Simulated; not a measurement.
# Br4Be2, revPBE: a self-consistent calculation at fixed positions

Program: an electronic-structure code (development build), plane waves with its own PAW datasets. The cell is a known structure type with other elements put in, then strained and with its atoms displaced. It was generated, and needn't be a real material.

## Input

Lengths are in Å, energies in eV and positions fractional. Keys for the starting density, mixing and convergence are left out.

```yaml
crystal:
  lattice:
    - [-0.075693, 0.058072, 5.425358]
    - [5.409346, 0.042022, -0.076533]
    - [2.781508, 4.97428, -2.696467]
  atoms:
    - { symbol: Br, position: [0.119057, 0.149818, 0.213446] }
    - { symbol: Br, position: [0.874452, 0.901033, 0.786031] }
    - { symbol: Br, position: [0.374731, 0.347962, 0.777405] }
    - { symbol: Br, position: [0.685894, 0.671627, 0.281062] }
    - { symbol: Be, position: [0.272085, 0.989655, 0.998174] }
    - { symbol: Be, position: [0.809803, 0.977245, 0.018784] }
kpoints:
  mp_grid: { grid: [4, 4, 4], shift: [0.0, 0.5, 0.0] }
magnetization:
  spin_polarized: false
scf:
  occupations: { method: fermi_dirac, width: 0.0608 }
  lower_state_search: "off"
hamiltonian:
  pseudopotentials: { kind: paw }
  xc: revpbe
basis:
  ecutwfc: 420
```

## Result

- Free energy: -11342.3883 eV per cell, -1890.3980 eV per atom (its zero depends on the PAW datasets)
- Energy extrapolated to zero smearing: -11342.3883 eV per cell
- Valence electrons: 32
- k-points at the start of the run: 32
- Spin: not polarised

Electrons near each atom are the smooth valence density's integral over a sphere (radii in Å: Br 1.40, Be 1.31). The spheres may overlap, only waves up to 11 Å⁻¹ are summed, and the values aren't ionic charges.

| Atom | Electrons |
|---|---|
| Br 1 | 6.21 |
| Br 2 | 6.33 |
| Br 3 | 6.21 |
| Br 4 | 6.21 |
| Be 5 | 2.23 |
| Be 6 | 2.81 |

Long-wave Fourier components of the smooth valence density, as its integral over the cell times exp(-iG·r), in electrons:

| h k l | d, Å | Re | Im |
|---|---|---|---|
| 0 0 1 | 4.981 | 4.60 | -0.14 |
| 1 0 0 | 4.807 | 1.94 | 1.13 |
| 0 1 1 | 4.785 | 5.37 | -1.22 |
| 0 1 0 | 4.721 | 3.92 | -0.67 |
| 1 0 -1 | 4.720 | 0.23 | 0.26 |
| 1 -1 -1 | 3.884 | 1.53 | 0.28 |
| 1 1 0 | 3.776 | -2.90 | 0.82 |
| 1 -1 0 | 3.069 | 12.1 | 0.25 |
| 1 -1 -2 | 3.057 | -10.9 | -2.32 |
| 1 1 1 | 3.048 | -10.4 | 3.04 |
| 1 1 -1 | 2.971 | 10.6 | -1.03 |
| 1 0 1 | 2.860 | 1.65 | -1.55 |
| 0 1 2 | 2.850 | -1.68 | -0.25 |
| 0 1 -1 | 2.810 | 0.65 | -1.05 |

This state isn't known to be the ground state.
